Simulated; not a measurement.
# Pt4Si4Gd2, a composed functional: a self-consistent calculation at fixed positions

Program: an electronic-structure code (development build), plane waves with its own PAW datasets. The cell is a slab in vacuum. It was generated, and needn't be a real material.

## Input

Lengths are in Å, energies in eV and positions fractional. Keys for the starting density, mixing and convergence are left out.

```yaml
crystal:
  lattice:
    - [4.095589, 0.0, 0.0]
    - [-0.009137, 9.631068, 0.0]
    - [0.0, 0.0, 13.652075]
  atoms:
    - { symbol: Pt, position: [0.006074, 0.007356, 0.060686] }
    - { symbol: Pt, position: [0.565901, 0.003625, 0.218733] }
    - { symbol: Si, position: [0.033966, 0.493955, 0.094722] }
    - { symbol: Si, position: [0.540749, 0.487673, 0.21994] }
    - { symbol: Pt, position: [0.529009, 0.377429, 0.06006] }
    - { symbol: Pt, position: [0.025176, 0.638695, 0.216974] }
    - { symbol: Si, position: [0.432267, 0.121428, 0.082667] }
    - { symbol: Si, position: [0.038669, 0.839537, 0.204804] }
    - { symbol: Gd, position: [0.523767, 0.739628, 0.06517] }
    - { symbol: Gd, position: [0.971775, 0.25816, 0.204501] }
kpoints:
  mp_grid: { grid: [5, 2, 1], shift: [0.5, 0.5, 0.0] }
magnetization:
  spin_polarized: false
scf:
  occupations: { method: fermi_dirac }
  lower_state_search: standard
hamiltonian:
  pseudopotentials: { kind: paw }
  xc: { exchange: r2scan, correlation: pbesol }
basis:
  ecutwfc: 500
```

## Result

- Free energy: -71465.6376 eV per cell, -7146.5638 eV per atom (its zero depends on the PAW datasets)
- Energy extrapolated to zero smearing: -71465.4933 eV per cell
- Valence electrons: 124
- k-points at the start of the run: 5
- Spin: not polarised

Electrons near each atom are the smooth valence density's integral over a sphere (radii in Å: Pt 1.40, Si 1.40, Gd 1.40). The spheres may overlap, only waves up to 11 Å⁻¹ are summed, and the values aren't ionic charges.

| Atom | Electrons |
|---|---|
| Pt 1 | 17.26 |
| Pt 2 | 17.15 |
| Si 3 | 4.11 |
| Si 4 | 3.55 |
| Pt 5 | 17.23 |
| Pt 6 | 17.68 |
| Si 7 | 4.29 |
| Si 8 | 4.52 |
| Gd 9 | 15.85 |
| Gd 10 | 15.96 |

Long-wave Fourier components of the smooth valence density, as its integral over the cell times exp(-iG·r), in electrons:

| h k l | d, Å | Re | Im |
|---|---|---|---|
| 0 0 1 | 13.652 | 68.6 | -82.3 |
| 0 1 0 | 9.631 | 6.32 | 0.05 |
| 0 1 1 | 7.870 | 3.17 | -4.33 |
| 0 1 -1 | 7.870 | 3.62 | 3.94 |
| 0 0 2 | 6.826 | -11.6 | -63.8 |
| 0 1 2 | 5.569 | -1.74 | -1.75 |
| 0 1 -2 | 5.569 | 0.17 | 3.75 |
| 0 2 0 | 4.816 | 3.35 | -1.84 |
| 0 0 3 | 4.551 | -13.8 | -7.71 |
| 0 2 1 | 4.541 | -5.83 | 5.45 |
| 0 2 -1 | 4.541 | 9.48 | 7.60 |
| 0 1 3 | 4.114 | 1.12 | 3.52 |
| 0 1 -3 | 4.114 | -1.27 | 2.34 |
| 1 0 0 | 4.096 | 1.37 | 8.18 |

This state isn't known to be the ground state.
